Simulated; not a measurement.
# NdAu4In2, PBE: a self-consistent calculation at fixed positions

Program: an electronic-structure code (development build), plane waves with its own PAW datasets. The cell is a crystal's, with a point defect. It was generated, and needn't be a real material.

## Input

Lengths are in Å, energies in eV and positions fractional. Keys for the starting density, mixing and convergence are left out.

```yaml
crystal:
  lattice:
    - [-3.69264, 6.988169, 3.417314]
    - [3.691769, -0.09152, 3.599483]
    - [3.578022, 3.425662, 0.022227]
  atoms:
    - { symbol: Nd, position: [0.755087, 0.241878, 0.506721] }
    - { symbol: Au, position: [0.129989, 0.368356, 0.254939] }
    - { symbol: Au, position: [0.625469, 0.880708, 0.256589] }
    - { symbol: Au, position: [0.375056, 0.10967, 0.7662] }
    - { symbol: Au, position: [0.861973, 0.611791, 0.753578] }
    - { symbol: In, position: [0.008384, 0.005376, 0.00152] }
    - { symbol: In, position: [0.505681, 0.507707, 0.981966] }
kpoints:
  mp_grid: { grid: [3, 4, 5], shift: [0.0, 0.5, 0.0] }
magnetization:
  spin_polarized: false
scf:
  occupations: { method: fermi_dirac }
  lower_state_search: "off"
hamiltonian:
  pseudopotentials: { kind: paw }
  xc: pbe
basis:
  ecutwfc: 420
```

## Result

- Free energy: -71124.4198 eV per cell, -10160.6314 eV per atom (its zero depends on the PAW datasets)
- Energy extrapolated to zero smearing: -71124.0827 eV per cell
- Valence electrons: 116
- k-points at the start of the run: 30
- Spin: not polarised

Electrons near each atom are the smooth valence density's integral over a sphere (radii in Å: Nd 1.40, Au 1.40, In 1.40). The spheres may overlap, only waves up to 11 Å⁻¹ are summed, and the values aren't ionic charges.

| Atom | Electrons |
|---|---|
| Nd 1 | 11.55 |
| Au 2 | 17.69 |
| Au 3 | 17.80 |
| Au 4 | 17.68 |
| Au 5 | 17.82 |
| In 6 | 11.33 |
| In 7 | 11.35 |

Long-wave Fourier components of the smooth valence density, as its integral over the cell times exp(-iG·r), in electrons:

| h k l | d, Å | Re | Im |
|---|---|---|---|
| 1 0 0 | 8.149 | -1.05 | 12.7 |
| 0 1 0 | 4.345 | 1.44 | -9.81 |
| 0 1 1 | 4.344 | -0.31 | 6.64 |
| 1 -1 0 | 4.215 | 9.06 | 0.73 |
| 1 0 1 | 4.196 | -2.55 | -11.8 |
| 2 0 0 | 4.074 | 6.40 | -1.25 |
| 1 1 1 | 4.072 | 13.1 | -0.32 |
| 0 0 1 | 4.042 | 10.4 | 1.28 |
| 1 -1 -1 | 3.632 | -28.7 | -2.08 |
| 1 1 0 | 3.541 | -28.1 | -4.40 |
| 2 0 1 | 3.481 | -27.8 | -0.09 |
| 2 -1 0 | 3.338 | 1.91 | -7.24 |
| 1 0 -1 | 3.232 | 0.51 | -6.39 |
| 2 1 1 | 3.198 | 1.04 | -5.41 |

This state isn't known to be the ground state.
